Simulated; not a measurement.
# O6W2, PBE with spin-orbit coupling: a self-consistent calculation at fixed positions

Program: an electronic-structure code (development build), plane waves with its own PAW datasets. The cell is strained, with displaced atoms. It was generated, and needn't be a real material.

## Input

Lengths are in Å, energies in eV and positions fractional. Keys for the starting density, mixing and convergence are left out.

```yaml
crystal:
  lattice:
    - [5.57127946, 0.02960642, -0.01600821]
    - [0.02960642, 5.54840127, -0.01950176]
    - [-0.01078639, -0.01314036, 3.74240811]
  atoms:
    - { symbol: O, position: [0.26582237, 0.2573364, 0.47418729] }
    - { symbol: O, position: [0.75584786, 0.74604177, 0.54027274] }
    - { symbol: W, position: [0.2710642, 0.25196028, 0.95550237] }
    - { symbol: W, position: [0.73104993, 0.7425738, 0.11679883] }
    - { symbol: O, position: [0.99424174, 0.98275905, 0.0258005] }
    - { symbol: O, position: [0.52383496, 0.01903304, 0.01071056] }
    - { symbol: O, position: [0.50124, 0.50058557, 0.0267582] }
    - { symbol: O, position: [0.99353684, 0.49690343, 0.97782203] }
kpoints:
  mp_grid: { grid: [3, 3, 5], shift: [0.0, 0.5, 0.5] }
magnetization:
  noncollinear: true
  spin_orbit: true
scf:
  occupations: { method: cold, width: 0.0565 }
hamiltonian:
  pseudopotentials: { kind: paw_fr }
  xc: pbe
basis:
  ecutwfc: 420
```

## Result

- Free energy: -24223.5065 eV per cell, -3027.9383 eV per atom (its zero depends on the PAW datasets)
- Energy extrapolated to zero smearing: -24223.5065 eV per cell
- Valence electrons: 64
- k-points at the start of the run: 23
- Spin: spinor wavefunctions, with every site's spin moment under 0.01 μB

Electrons near each atom are the smooth valence density's integral over a sphere (radii in Å: O 0.95, W 1.40). The spheres may overlap, only waves up to 11 Å⁻¹ are summed, and the values aren't ionic charges.

| Atom | Electrons |
|---|---|
| O 1 | 5.85 |
| O 2 | 6.05 |
| W 3 | 13.16 |
| W 4 | 13.87 |
| O 5 | 5.60 |
| O 6 | 5.76 |
| O 7 | 5.80 |
| O 8 | 5.63 |

Long-wave Fourier components of the smooth valence density, as its integral over the cell times exp(-iG·r), in electrons:

| h k l | d, Å | Re | Im |
|---|---|---|---|
| 1 0 0 | 5.571 | -2.89 | 1.33 |
| 0 1 0 | 5.548 | -1.08 | -0.19 |
| 1 1 0 | 3.952 | -27.7 | 2.38 |
| 1 -1 0 | 3.910 | 27.8 | -1.35 |
| 0 0 1 | 3.742 | 24.8 | -4.29 |
| 1 0 -1 | 3.115 | -6.44 | -1.80 |
| 0 1 -1 | 3.113 | -5.24 | -0.89 |
| 1 0 1 | 3.098 | 3.82 | 0.97 |
| 0 1 1 | 3.092 | 5.10 | -2.29 |
| 2 0 0 | 2.785 | -4.22 | 0.65 |
| 0 2 0 | 2.774 | -4.65 | -0.22 |
| 1 1 -1 | 2.730 | -1.79 | 0.41 |
| 1 1 1 | 2.705 | -3.07 | 1.31 |
| 1 -1 1 | 2.705 | 2.91 | -4.02 |

This state isn't known to be the ground state.
